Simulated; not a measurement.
# Li2Be2Si2O6, PBE: a self-consistent calculation at fixed positions

Program: an electronic-structure code (development build), plane waves with its own PAW datasets. The cell is a known structure type with other elements put in, then strained and with its atoms displaced. It was generated, and needn't be a real material.

## Input

Lengths are in Å, energies in eV and positions fractional. Keys for the starting density, mixing and convergence are left out.

```yaml
crystal:
  lattice:
    - [5.012421, -0.081193, -0.063653]
    - [2.388093, 4.387744, -0.117322]
    - [1.871893, 1.465797, 5.689573]
  atoms:
    - { symbol: Li, position: [0.720769, 0.128168, 0.177258] }
    - { symbol: Li, position: [0.263295, 0.860914, 0.820429] }
    - { symbol: Be, position: [0.358399, 0.719686, 0.326248] }
    - { symbol: Be, position: [0.646581, 0.278878, 0.6498] }
    - { symbol: Si, position: [0.059767, 0.40724, 0.274228] }
    - { symbol: Si, position: [0.926266, 0.600879, 0.74151] }
    - { symbol: O, position: [0.139458, 0.682812, 0.215276] }
    - { symbol: O, position: [0.871312, 0.345649, 0.794806] }
    - { symbol: O, position: [0.330194, 0.088401, 0.263799] }
    - { symbol: O, position: [0.675831, 0.907743, 0.731185] }
    - { symbol: O, position: [0.266438, 0.573141, 0.645491] }
    - { symbol: O, position: [0.725135, 0.424266, 0.344534] }
kpoints:
  mp_grid: { grid: [4, 4, 3], shift: [0.0, 0.5, 0.5] }
magnetization:
  spin_polarized: false
scf:
  occupations: { method: fermi_dirac }
  lower_state_search: "off"
hamiltonian:
  pseudopotentials: { kind: paw }
  xc: pbe
basis:
  ecutwfc: 420
```

## Result

- Free energy: -5277.6637 eV per cell, -439.8053 eV per atom (its zero depends on the PAW datasets)
- Energy extrapolated to zero smearing: -5277.6384 eV per cell
- Valence electrons: 54
- k-points at the start of the run: 24
- Spin: not polarised

Electrons near each atom are the smooth valence density's integral over a sphere (radii in Å: Li 1.40, Be 1.31, Si 1.40, O 0.95). The spheres may overlap, only waves up to 11 Å⁻¹ are summed, and the values aren't ionic charges.

| Atom | Electrons |
|---|---|
| Li 1 | 2.99 |
| Li 2 | 2.86 |
| Be 3 | 3.70 |
| Be 4 | 2.98 |
| Si 5 | 7.41 |
| Si 6 | 8.90 |
| O 7 | 5.98 |
| O 8 | 6.06 |
| O 9 | 5.90 |
| O 10 | 5.98 |
| O 11 | 5.91 |
| O 12 | 5.93 |

Long-wave Fourier components of the smooth valence density, as its integral over the cell times exp(-iG·r), in electrons:

| h k l | d, Å | Re | Im |
|---|---|---|---|
| 0 0 1 | 5.741 | -4.59 | -0.36 |
| 1 0 0 | 4.384 | 2.77 | -0.07 |
| 0 1 0 | 4.304 | -6.44 | 0.71 |
| 1 1 1 | 4.034 | -2.13 | -2.05 |
| 1 1 0 | 3.990 | 0.69 | 0.01 |
| 0 1 1 | 3.911 | 0.70 | -0.86 |
| 1 0 1 | 3.789 | -3.78 | 1.16 |
| 1 0 -1 | 3.243 | 8.78 | -0.49 |
| 0 1 -1 | 3.112 | 7.57 | 0.56 |
| 1 1 2 | 2.877 | 17.4 | 0.41 |
| 0 0 2 | 2.871 | -23.3 | 0.14 |
| 1 1 -1 | 2.830 | -0.48 | 0.58 |
| 0 1 2 | 2.697 | 4.07 | -1.37 |
| 1 0 2 | 2.600 | -7.20 | 0.48 |

This state isn't known to be the ground state.
